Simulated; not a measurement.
# As6CoMg2Ga2O6La2, PBE: a self-consistent calculation at fixed positions

Program: an electronic-structure code (development build), plane waves with its own PAW datasets. The cell is a stack of two films. It was generated, and needn't be a real material.

## Input

Lengths are in Å, energies in eV and positions fractional. Keys for the starting density, mixing and convergence are left out.

```yaml
crystal:
  lattice:
    - [5.59777, 0.039197, -0.152017]
    - [-2.813368, -4.812953, 0.085771]
    - [-0.272199, -0.021233, 10.269474]
  atoms:
    - { symbol: As, position: [0.577912, 0.953676, 0.360869] }
    - { symbol: As, position: [0.736645, 0.788053, 0.125145] }
    - { symbol: As, position: [0.248126, 0.306864, 0.125586] }
    - { symbol: As, position: [0.094077, 0.464198, 0.359196] }
    - { symbol: As, position: [0.5786, 0.468633, 0.362943] }
    - { symbol: As, position: [0.250329, 0.7856, 0.127833] }
    - { symbol: Co, position: [0.405968, 0.616207, 0.241574] }
    - { symbol: Mg, position: [0.089172, 0.961815, 0.370658] }
    - { symbol: Mg, position: [0.758472, 0.311053, 0.118623] }
    - { symbol: Ga, position: [0.517688, 0.230526, 0.902381] }
    - { symbol: Ga, position: [0.182938, 0.558237, 0.689187] }
    - { symbol: O, position: [0.373977, 0.935831, 0.776852] }
    - { symbol: O, position: [0.882699, 0.409948, 0.819504] }
    - { symbol: O, position: [0.966179, 0.668734, 0.584356] }
    - { symbol: O, position: [0.009256, 0.191464, 0.607306] }
    - { symbol: O, position: [0.473912, 0.704014, 0.558004] }
    - { symbol: O, position: [0.416118, 0.448438, 0.796384] }
    - { symbol: La, position: [0.531131, 0.236085, 0.587994] }
    - { symbol: La, position: [0.856722, 0.895496, 0.796408] }
kpoints:
  mp_grid: { grid: [4, 4, 2], shift: [0.0, 0.5, 0.5] }
magnetization:
  spin_polarized: false
scf:
  occupations: { method: fermi_dirac }
  lower_state_search: "off"
hamiltonian:
  pseudopotentials: { kind: paw }
  xc: pbe
basis:
  ecutwfc: 420
```

## Result

- Free energy: -61577.3466 eV per cell, -3240.9130 eV per atom (its zero depends on the PAW datasets)
- Energy extrapolated to zero smearing: -61577.2518 eV per cell
- Valence electrons: 211
- k-points at the start of the run: 16
- Spin: not polarised

Electrons near each atom are the smooth valence density's integral over a sphere (radii in Å: As 1.40, Co 1.39, Mg 1.40, Ga 1.40, O 0.95, La 1.40). The spheres may overlap, only waves up to 11 Å⁻¹ are summed, and the values aren't ionic charges.

| Atom | Electrons |
|---|---|
| As 1 | 14.50 |
| As 2 | 14.50 |
| As 3 | 14.76 |
| As 4 | 14.53 |
| As 5 | 14.83 |
| As 6 | 14.74 |
| Co 7 | 20.36 |
| Mg 8 | 9.02 |
| Mg 9 | 9.17 |
| Ga 10 | 12.68 |
| Ga 11 | 13.04 |
| O 12 | 5.71 |
| O 13 | 5.64 |
| O 14 | 5.63 |
| O 15 | 5.62 |
| O 16 | 5.57 |
| O 17 | 5.72 |
| La 18 | 8.36 |
| La 19 | 8.11 |

Long-wave Fourier components of the smooth valence density, as its integral over the cell times exp(-iG·r), in electrons:

| h k l | d, Å | Re | Im |
|---|---|---|---|
| 0 0 1 | 10.258 | -6.21 | -34.7 |
| 0 0 2 | 5.129 | -34.5 | -6.96 |
| 1 -1 0 | 4.851 | -4.03 | 16.7 |
| 1 0 0 | 4.809 | -25.6 | -17.0 |
| 0 1 0 | 4.793 | -27.1 | 7.85 |
| 1 -1 -1 | 4.470 | -15.1 | 1.98 |
| 1 0 -1 | 4.431 | -0.56 | -12.1 |
| 0 1 1 | 4.349 | 22.6 | 1.15 |
| 0 1 -1 | 4.336 | -11.1 | -13.9 |
| 1 -1 1 | 4.306 | 24.3 | -20.7 |
| 1 0 1 | 4.282 | -11.3 | 16.0 |
| 1 -1 -2 | 3.613 | -13.2 | -21.0 |
| 1 0 -2 | 3.588 | 18.5 | 29.9 |
| 0 1 2 | 3.508 | 30.2 | -9.44 |

This state isn't known to be the ground state.
